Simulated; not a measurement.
# Zr32, r2SCAN: a self-consistent calculation at fixed positions

Program: an electronic-structure code (development build), plane waves with its own PAW datasets. The cell is strained, with displaced atoms. It was generated, and needn't be a real material.

## Input

Lengths are in Å, energies in eV and positions fractional. Keys for the starting density, mixing and convergence are left out.

```yaml
crystal:
  lattice:
    - [-3.712514, 3.280573, 10.618607]
    - [7.18158, -0.106558, 7.033441]
    - [0.033937, 7.016567, -0.140495]
  atoms:
    - { symbol: Zr, position: [0.999155, 0.011505, 0.979863] }
    - { symbol: Zr, position: [0.998355, 0.013959, 0.524111] }
    - { symbol: Zr, position: [0.000343, 0.24899, 0.229025] }
    - { symbol: Zr, position: [0.015814, 0.488028, 0.012357] }
    - { symbol: Zr, position: [0.500622, 0.998279, 0.011002] }
    - { symbol: Zr, position: [0.256039, 0.109706, 0.355743] }
    - { symbol: Zr, position: [0.995846, 0.239133, 0.742062] }
    - { symbol: Zr, position: [0.253284, 0.36664, 0.152286] }
    - { symbol: Zr, position: [0.000341, 0.504005, 0.52456] }
    - { symbol: Zr, position: [0.003025, 0.748536, 0.260271] }
    - { symbol: Zr, position: [0.500292, 0.996271, 0.492684] }
    - { symbol: Zr, position: [0.254082, 0.11887, 0.861662] }
    - { symbol: Zr, position: [0.502304, 0.245094, 0.262739] }
    - { symbol: Zr, position: [0.241898, 0.377453, 0.616775] }
    - { symbol: Zr, position: [0.48756, 0.493975, 0.99954] }
    - { symbol: Zr, position: [0.262315, 0.621347, 0.372573] }
    - { symbol: Zr, position: [0.988427, 0.755731, 0.756289] }
    - { symbol: Zr, position: [0.244377, 0.879246, 0.124869] }
    - { symbol: Zr, position: [0.756436, 0.119685, 0.373737] }
    - { symbol: Zr, position: [0.494681, 0.263208, 0.769431] }
    - { symbol: Zr, position: [0.749832, 0.370146, 0.141912] }
    - { symbol: Zr, position: [0.491659, 0.49608, 0.504988] }
    - { symbol: Zr, position: [0.249013, 0.623894, 0.887536] }
    - { symbol: Zr, position: [0.497111, 0.757803, 0.253689] }
    - { symbol: Zr, position: [0.234872, 0.875138, 0.619909] }
    - { symbol: Zr, position: [0.752817, 0.1228, 0.868092] }
    - { symbol: Zr, position: [0.753911, 0.373173, 0.593551] }
    - { symbol: Zr, position: [0.753712, 0.619576, 0.396401] }
    - { symbol: Zr, position: [0.502234, 0.749095, 0.742209] }
    - { symbol: Zr, position: [0.753804, 0.877058, 0.122818] }
    - { symbol: Zr, position: [0.739786, 0.618045, 0.892675] }
    - { symbol: Zr, position: [0.748421, 0.875936, 0.606001] }
kpoints:
  mp_grid: { grid: [2, 2, 3], shift: [0.0, 0.0, 0.5] }
magnetization:
  spin_polarized: false
scf:
  occupations: { method: fermi_dirac }
  lower_state_search: "off"
hamiltonian:
  pseudopotentials: { kind: paw }
  xc: r2scan
basis:
  ecutwfc: 500
```

## Result

- Free energy: -134236.6324 eV per cell, -4194.8948 eV per atom (its zero depends on the PAW datasets)
- Energy extrapolated to zero smearing: -134235.7579 eV per cell
- Valence electrons: 384
- k-points at the start of the run: 8
- Spin: not polarised

Electrons near each atom are the smooth valence density's integral over a sphere (radii in Å: Zr 1.40). The spheres may overlap, only waves up to 11 Å⁻¹ are summed, and the values aren't ionic charges.

| Atom | Electrons |
|---|---|
| Zr 1 | 10.19 |
| Zr 2 | 10.25 |
| Zr 3 | 10.14 |
| Zr 4 | 10.05 |
| Zr 5 | 10.10 |
| Zr 6 | 10.16 |
| Zr 7 | 10.18 |
| Zr 8 | 10.13 |
| Zr 9 | 10.13 |
| Zr 10 | 10.03 |
| Zr 11 | 10.13 |
| Zr 12 | 10.05 |
| Zr 13 | 10.13 |
| Zr 14 | 10.11 |
| Zr 15 | 10.14 |
| Zr 16 | 10.17 |
| Zr 17 | 10.07 |
| Zr 18 | 10.11 |
| Zr 19 | 10.13 |
| Zr 20 | 10.11 |
| Zr 21 | 10.11 |
| Zr 22 | 10.15 |
| Zr 23 | 10.09 |
| Zr 24 | 10.08 |
| Zr 25 | 10.16 |
| Zr 26 | 10.10 |
| Zr 27 | 10.14 |
| Zr 28 | 10.13 |
| Zr 29 | 10.05 |
| Zr 30 | 10.09 |
| Zr 31 | 10.01 |
| Zr 32 | 10.12 |

Long-wave Fourier components of the smooth valence density, as its integral over the cell times exp(-iG·r), in electrons:

| h k l | d, Å | Re | Im |
|---|---|---|---|
| 1 0 0 | 10.241 | 0.87 | -1.68 |
| 0 1 0 | 9.098 | 2.54 | -2.95 |
| 1 1 0 | 8.946 | 3.16 | -0.32 |
| 0 0 1 | 6.706 | -3.88 | -2.56 |
| 1 0 1 | 6.564 | -1.31 | 1.81 |
| 0 1 -1 | 5.810 | 3.34 | -2.96 |
| 1 -1 0 | 5.704 | 2.03 | 3.56 |
| 1 1 1 | 5.692 | 0.40 | 4.98 |
| 2 1 0 | 5.592 | 2.25 | -2.33 |
| 2 0 0 | 5.121 | 0.06 | 3.16 |
| 1 1 -1 | 5.090 | 0.15 | -3.17 |
| 0 1 1 | 5.063 | 0.04 | -0.68 |
| 1 2 0 | 5.024 | -0.11 | -6.96 |
| 1 -1 1 | 5.018 | -0.05 | 7.90 |

This state isn't known to be the ground state.
